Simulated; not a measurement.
# ZnO4C4H4, a composed functional: a self-consistent calculation at fixed positions

Program: an electronic-structure code (development build), plane waves with its own PAW datasets. The cell is a crystal's, with a point defect. It was generated, and needn't be a real material.

## Input

Lengths are in Å, energies in eV and positions fractional. Keys for the starting density, mixing and convergence are left out.

```yaml
crystal:
  lattice:
    - [3.88844, 2.970564, -0.028194]
    - [3.821256, -2.885409, 0.06569]
    - [1.988463, 0.115311, -6.340863]
  atoms:
    - { symbol: Zn, position: [0.002411, 0.997489, 0.990835] }
    - { symbol: O, position: [0.799936, 0.206513, 0.751991] }
    - { symbol: O, position: [0.809123, 0.181655, 0.256159] }
    - { symbol: C, position: [0.404854, 0.40791, 0.589534] }
    - { symbol: C, position: [0.588538, 0.597299, 0.405743] }
    - { symbol: C, position: [0.20481, 0.545378, 0.666404] }
    - { symbol: H, position: [0.481904, 0.761599, 0.344784] }
    - { symbol: H, position: [0.304467, 0.308528, 0.491721] }
    - { symbol: H, position: [0.718189, 0.695285, 0.490948] }
    - { symbol: C, position: [0.537777, 0.196495, 0.763079] }
    - { symbol: H, position: [0.799356, 0.454141, 0.247869] }
    - { symbol: O, position: [0.407322, 0.008537, 0.90698] }
    - { symbol: O, position: [0.981126, 0.591336, 0.092625] }
kpoints:
  mp_grid: { grid: [4, 4, 3], shift: [0.0, 0.5, 0.0] }
magnetization:
  spin_polarized: false
scf:
  occupations: { method: fermi_dirac }
  lower_state_search: "off"
hamiltonian:
  pseudopotentials: { kind: paw }
  xc: { exchange: { pbe: 0.74, b88: 0.26 }, correlation: lda }
basis:
  ecutwfc: 420
```

## Result

- Free energy: -6731.4532 eV per cell, -517.8041 eV per atom (its zero depends on the PAW datasets)
- Energy extrapolated to zero smearing: -6731.3634 eV per cell
- Valence electrons: 56
- k-points at the start of the run: 24
- Spin: not polarised

Electrons near each atom are the smooth valence density's integral over a sphere (radii in Å: Zn 1.40, O 0.95, C 1.06, H 0.66). The spheres may overlap, only waves up to 11 Å⁻¹ are summed, and the values aren't ionic charges.

| Atom | Electrons |
|---|---|
| Zn 1 | 11.62 |
| O 2 | 5.93 |
| O 3 | 5.49 |
| C 4 | 5.40 |
| C 5 | 4.33 |
| C 6 | 4.43 |
| H 7 | 1.17 |
| H 8 | 0.72 |
| H 9 | 0.77 |
| C 10 | 5.23 |
| H 11 | 0.74 |
| O 12 | 5.87 |
| O 13 | 5.49 |

Long-wave Fourier components of the smooth valence density, as its integral over the cell times exp(-iG·r), in electrons:

| h k l | d, Å | Re | Im |
|---|---|---|---|
| 0 0 1 | 6.348 | 10.6 | 5.09 |
| 1 0 0 | 4.611 | 6.39 | 6.03 |
| 0 1 0 | 4.555 | 5.99 | -8.17 |
| 1 0 1 | 4.166 | 20.5 | -6.85 |
| 0 1 1 | 4.013 | 21.8 | 5.32 |
| 1 1 1 | 3.692 | -4.90 | -0.80 |
| 1 1 0 | 3.684 | 11.1 | 3.80 |
| 0 1 -1 | 3.452 | 9.48 | -2.59 |
| 1 0 -1 | 3.408 | 7.94 | 4.88 |
| 0 0 2 | 3.174 | 2.01 | 0.40 |
| 1 -1 0 | 2.926 | -2.29 | 0.29 |
| 1 0 2 | 2.913 | 3.30 | -16.6 |
| 1 1 2 | 2.856 | 6.38 | -0.97 |
| 1 1 -1 | 2.844 | 5.46 | -1.25 |

This state isn't known to be the ground state.
